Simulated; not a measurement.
# O6ZnV2, PBE: a self-consistent calculation at fixed positions

Program: an electronic-structure code (development build), plane waves with its own PAW datasets. The cell matches entry 1534159 of the Crystallography Open Database, at 1.009 times its volume per atom.

## Input

Lengths are in Å, energies in eV and positions fractional. Keys for the starting density, mixing and convergence are left out.

```yaml
crystal:
  lattice:
    - [0.0, 3.536712, 0.0]
    - [4.635038, -1.768356, 0.0]
    - [2.422056, 0.0, -6.133035]
  atoms:
    - { symbol: O, position: [0.995, 0.94, 0.716] }
    - { symbol: O, position: [0.055, 0.06, 0.284] }
    - { symbol: O, position: [0.703, 0.384, 0.432] }
    - { symbol: O, position: [0.319, 0.616, 0.568] }
    - { symbol: O, position: [0.703, 0.304, 0.891] }
    - { symbol: O, position: [0.399, 0.696, 0.109] }
    - { symbol: Zn, position: [0.0, 0.0, 0.0] }
    - { symbol: V, position: [0.826, 0.618, 0.653] }
    - { symbol: V, position: [0.208, 0.382, 0.347] }
kpoints:
  mp_grid: { grid: [6, 4, 3], shift: [0.5, 0.0, 0.0] }
magnetization:
  spin_polarized: false
scf:
  occupations: { method: fermi_dirac }
  lower_state_search: "off"
hamiltonian:
  pseudopotentials: { kind: paw }
  xc: pbe
basis:
  ecutwfc: 420
```

## Result

- Free energy: -12552.5002 eV per cell, -1394.7222 eV per atom (its zero depends on the PAW datasets)
- Energy extrapolated to zero smearing: -12552.5002 eV per cell
- Valence electrons: 74
- k-points at the start of the run: 36
- Spin: not polarised

Electrons near each atom are the smooth valence density's integral over a sphere (radii in Å: O 0.95, Zn 1.40, V 1.40). The spheres may overlap, only waves up to 11 Å⁻¹ are summed, and the values aren't ionic charges.

| Atom | Electrons |
|---|---|
| O 1 | 5.71 |
| O 2 | 5.71 |
| O 3 | 5.77 |
| O 4 | 5.77 |
| O 5 | 5.68 |
| O 6 | 5.68 |
| Zn 7 | 11.45 |
| V 8 | 14.19 |
| V 9 | 14.19 |

Long-wave Fourier components of the smooth valence density, as the integral over the cell of the density times exp(-iG·r), in electrons:

| h k l | d, Å | Re | Im |
|---|---|---|---|
| 0 0 1 | 6.133 | -6.10 | 0.00 |
| 0 1 1 | 4.360 | 9.00 | 0.00 |
| 0 1 0 | 4.311 | -6.52 | 0.00 |
| 1 0 0 | 3.272 | 15.5 | -0.16 |
| 1 -1 0 | 3.272 | 15.5 | -0.16 |
| 0 1 2 | 3.092 | 24.8 | 0.00 |
| 1 0 1 | 3.070 | -12.8 | 4.60 |
| 1 -1 -1 | 3.070 | -12.8 | 4.60 |
| 0 0 2 | 3.067 | 2.16 | 0.00 |
| 0 1 -1 | 3.040 | 26.8 | 0.00 |
| 1 0 -1 | 2.733 | 16.3 | -1.06 |
| 1 -1 1 | 2.733 | 16.3 | -1.06 |
| 1 0 2 | 2.412 | -2.02 | 2.51 |
| 1 -1 -2 | 2.412 | -2.02 | 2.51 |

This state isn't known to be the ground state.
